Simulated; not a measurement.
# WN, LDA +U with spin-orbit coupling: a self-consistent calculation at fixed positions

Program: an electronic-structure code (development build), plane waves with its own PAW datasets. The cell is a known structure type with other elements put in, at an estimated volume. It was generated, and needn't be a real material.

## Input

Lengths are in Å, energies in eV and positions fractional. Keys for the starting density, mixing and convergence are left out.

```yaml
crystal:
  lattice:
    - [0.0, 2.134088, 2.134088]
    - [2.134088, 0.0, 2.134088]
    - [2.134088, 2.134088, 0.0]
  atoms:
    - { symbol: W, position: [0.0, 0.0, 0.0], spin: 1, spin_axis: [0.70711, 0.70711, 0.0] }
    - { symbol: "N", position: [0.5, 0.5, 0.5] }
kpoints:
  mp_grid: { grid: [7, 7, 7], shift: [0.0, 0.0, 0.0] }
magnetization:
  noncollinear: true
  spin_orbit: true
scf:
  occupations: { method: fermi_dirac }
hamiltonian:
  pseudopotentials: { kind: paw_fr }
  xc: lda
  hubbard:
    projectors: all-electron-ortho-atomic
    sites: [{ species: W, l: d, u_eff: 0.51 }]
basis:
  ecutwfc: 420
```

## Result

- Free energy: -10526.6491 eV per cell, -5263.3245 eV per atom (its zero depends on the PAW datasets)
- Energy extrapolated to zero smearing: -10526.6305 eV per cell
- Valence electrons: 19
- k-points at the start of the run: 64
- Spin: spinor wavefunctions, with every site's spin moment under 0.01 μB

Electrons near each atom are the smooth valence density's integral over a sphere (radii in Å: W 1.40, N 1.02). The spheres may overlap, only waves up to 11 Å⁻¹ are summed, and the values aren't ionic charges.

| Atom | Electrons |
|---|---|
| W 1 | 13.09 |
| N 2 | 5.22 |

Eigenvalues of the Hubbard occupation matrices (spin and orbital together):

- W 1 5d: 0.36 0.36 0.36 0.36 0.50 0.50 0.58 0.58 0.58 0.58

Long-wave Fourier components of the smooth valence density, as its integral over the cell times exp(-iG·r), in electrons:

| h k l | d, Å | Re | Im |
|---|---|---|---|
| 0 0 1 | 2.464 | 2.89 | 0.00 |
| 0 1 0 | 2.464 | 2.89 | 0.00 |
| 1 0 0 | 2.464 | 2.89 | 0.00 |
| 1 1 1 | 2.464 | 2.89 | 0.00 |
| 0 1 1 | 2.134 | 6.74 | 0.00 |
| 1 0 1 | 2.134 | 6.74 | 0.00 |
| 1 1 0 | 2.134 | 6.74 | 0.00 |
| 0 1 -1 | 1.509 | 2.94 | 0.00 |
| 1 0 -1 | 1.509 | 2.94 | 0.00 |
| 1 1 2 | 1.509 | 2.94 | 0.00 |
| 1 2 1 | 1.509 | 2.94 | 0.00 |
| 1 -1 0 | 1.509 | 2.94 | 0.00 |
| 2 1 1 | 1.509 | 2.94 | 0.00 |
| 0 1 2 | 1.287 | 0.30 | 0.00 |

This state isn't known to be the ground state.
